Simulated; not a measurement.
# Hg2O2As, a composed functional: a self-consistent calculation at fixed positions

Program: an electronic-structure code (development build), plane waves with its own PAW datasets. The cell is a known structure type with other elements put in, at an estimated volume. It was generated, and needn't be a real material.

## Input

Lengths are in Å, energies in eV and positions fractional. Keys for the starting density, mixing and convergence are left out.

```yaml
crystal:
  lattice:
    - [0.0, 3.684255, 0.0]
    - [3.684255, 0.0, 0.0]
    - [1.842127, 1.842127, -6.12472]
  atoms:
    - { symbol: Hg, position: [0.15, 0.15, 0.7] }
    - { symbol: Hg, position: [0.85, 0.85, 0.3] }
    - { symbol: O, position: [0.75, 0.25, 0.5] }
    - { symbol: O, position: [0.25, 0.75, 0.5] }
    - { symbol: As, position: [0.5, 0.5, 0.0] }
kpoints:
  mp_grid: { grid: [5, 5, 3], shift: [0.0, 0.0, 0.5] }
magnetization:
  spin_polarized: false
scf:
  occupations: { method: fermi_dirac }
  lower_state_search: "off"
hamiltonian:
  pseudopotentials: { kind: paw }
  xc:
    exchange: { pbe: { weight: 1.0, kappa: 0.955, mu: 0.1169 } }
    correlation: { pbe: { weight: 1.0, beta: 0.0871 } }
basis:
  ecutwfc: 420
```

## Result

- Free energy: -33168.1750 eV per cell, -6633.6350 eV per atom (its zero depends on the PAW datasets)
- Energy extrapolated to zero smearing: -33168.0883 eV per cell
- Valence electrons: 67
- k-points at the start of the run: 24
- Spin: not polarised

Electrons near each atom are the smooth valence density's integral over a sphere (radii in Å: Hg 1.40, O 0.95, As 1.40). The spheres may overlap, only waves up to 11 Å⁻¹ are summed, and the values aren't ionic charges.

| Atom | Electrons |
|---|---|
| Hg 1 | 18.60 |
| Hg 2 | 18.60 |
| O 3 | 5.53 |
| O 4 | 5.53 |
| As 5 | 13.48 |

Long-wave Fourier components of the smooth valence density, as its integral over the cell times exp(-iG·r), in electrons:

| h k l | d, Å | Re | Im |
|---|---|---|---|
| 0 0 1 | 6.125 | -8.77 | 0.00 |
| 0 1 0 | 3.528 | 5.58 | 0.00 |
| 0 1 1 | 3.528 | 5.58 | 0.00 |
| 1 0 0 | 3.528 | 5.58 | 0.00 |
| 1 0 1 | 3.528 | 5.58 | 0.00 |
| 0 0 2 | 3.062 | -1.62 | 0.00 |
| 0 1 2 | 2.735 | -31.0 | 0.00 |
| 0 1 -1 | 2.735 | -31.0 | 0.00 |
| 1 0 2 | 2.735 | -31.0 | 0.00 |
| 1 0 -1 | 2.735 | -31.0 | 0.00 |
| 1 1 1 | 2.605 | 22.9 | 0.00 |
| 1 -1 0 | 2.605 | 22.9 | 0.00 |
| 1 1 0 | 2.397 | 9.59 | 0.00 |
| 1 1 2 | 2.397 | 9.58 | 0.00 |

This state isn't known to be the ground state.
